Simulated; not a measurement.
# Co6MgP4, r2SCAN: a self-consistent calculation at fixed positions

Program: an electronic-structure code (development build), plane waves with its own PAW datasets. The cell is strained, with displaced atoms. It was generated, and needn't be a real material.

## Input

Lengths are in Å, energies in eV and positions fractional. Keys for the starting density, mixing and convergence are left out.

```yaml
crystal:
  lattice:
    - [3.352326, 5.718864, 0.0232]
    - [-3.323962, 5.702488, -0.019172]
    - [0.02167, 0.001189, 3.36941]
  atoms:
    - { symbol: Co, position: [0.51103, 0.950692, 0.966286] }
    - { symbol: Co, position: [0.945391, 0.501097, 0.98011] }
    - { symbol: Co, position: [0.546485, 0.518697, 0.005496] }
    - { symbol: Co, position: [0.194251, 0.606011, 0.500689] }
    - { symbol: Co, position: [0.630408, 0.188641, 0.480423] }
    - { symbol: Co, position: [0.191515, 0.212659, 0.477309] }
    - { symbol: Mg, position: [0.007415, 0.991355, 0.002626] }
    - { symbol: P, position: [0.783039, 0.373322, 0.527535] }
    - { symbol: P, position: [0.358891, 0.814339, 0.472391] }
    - { symbol: P, position: [0.824882, 0.822707, 0.4722] }
    - { symbol: P, position: [0.352871, 0.334167, 0.97481] }
kpoints:
  mp_grid: { grid: [3, 3, 5], shift: [0.0, 0.0, 0.0] }
magnetization:
  spin_polarized: false
scf:
  occupations: { method: fermi_dirac }
  lower_state_search: "off"
hamiltonian:
  pseudopotentials: { kind: paw }
  xc: r2scan
basis:
  ecutwfc: 500
```

## Result

- Free energy: -35756.6499 eV per cell, -3250.6045 eV per atom (its zero depends on the PAW datasets)
- Energy extrapolated to zero smearing: -35756.5480 eV per cell
- Valence electrons: 132
- k-points at the start of the run: 23
- Spin: not polarised

Electrons near each atom are the smooth valence density's integral over a sphere (radii in Å: Co 1.39, Mg 1.40, P 1.39). The spheres may overlap, only waves up to 11 Å⁻¹ are summed, and the values aren't ionic charges.

| Atom | Electrons |
|---|---|
| Co 1 | 17.10 |
| Co 2 | 17.06 |
| Co 3 | 17.55 |
| Co 4 | 17.46 |
| Co 5 | 17.74 |
| Co 6 | 17.20 |
| Mg 7 | 9.13 |
| P 8 | 5.71 |
| P 9 | 5.14 |
| P 10 | 5.15 |
| P 11 | 5.47 |

Long-wave Fourier components of the smooth valence density, as its integral over the cell times exp(-iG·r), in electrons:

| h k l | d, Å | Re | Im |
|---|---|---|---|
| 1 0 0 | 5.776 | -8.76 | -6.24 |
| 0 1 0 | 5.751 | -11.5 | -11.9 |
| 1 1 0 | 5.711 | -7.97 | 5.12 |
| 0 0 1 | 3.369 | 2.86 | 0.38 |
| 1 -1 0 | 3.338 | -14.6 | 0.43 |
| 2 1 0 | 3.314 | -10.5 | 6.44 |
| 1 2 0 | 3.300 | -10.5 | 5.27 |
| 1 0 1 | 2.925 | -8.01 | 18.8 |
| 0 1 -1 | 2.921 | -2.08 | 18.5 |
| 1 1 1 | 2.903 | -4.12 | -28.6 |
| 1 1 -1 | 2.901 | -6.65 | -21.3 |
| 1 0 -1 | 2.896 | -5.74 | 19.8 |
| 0 1 1 | 2.894 | -7.95 | 17.8 |
| 2 0 0 | 2.888 | 16.3 | -25.0 |

This state isn't known to be the ground state.
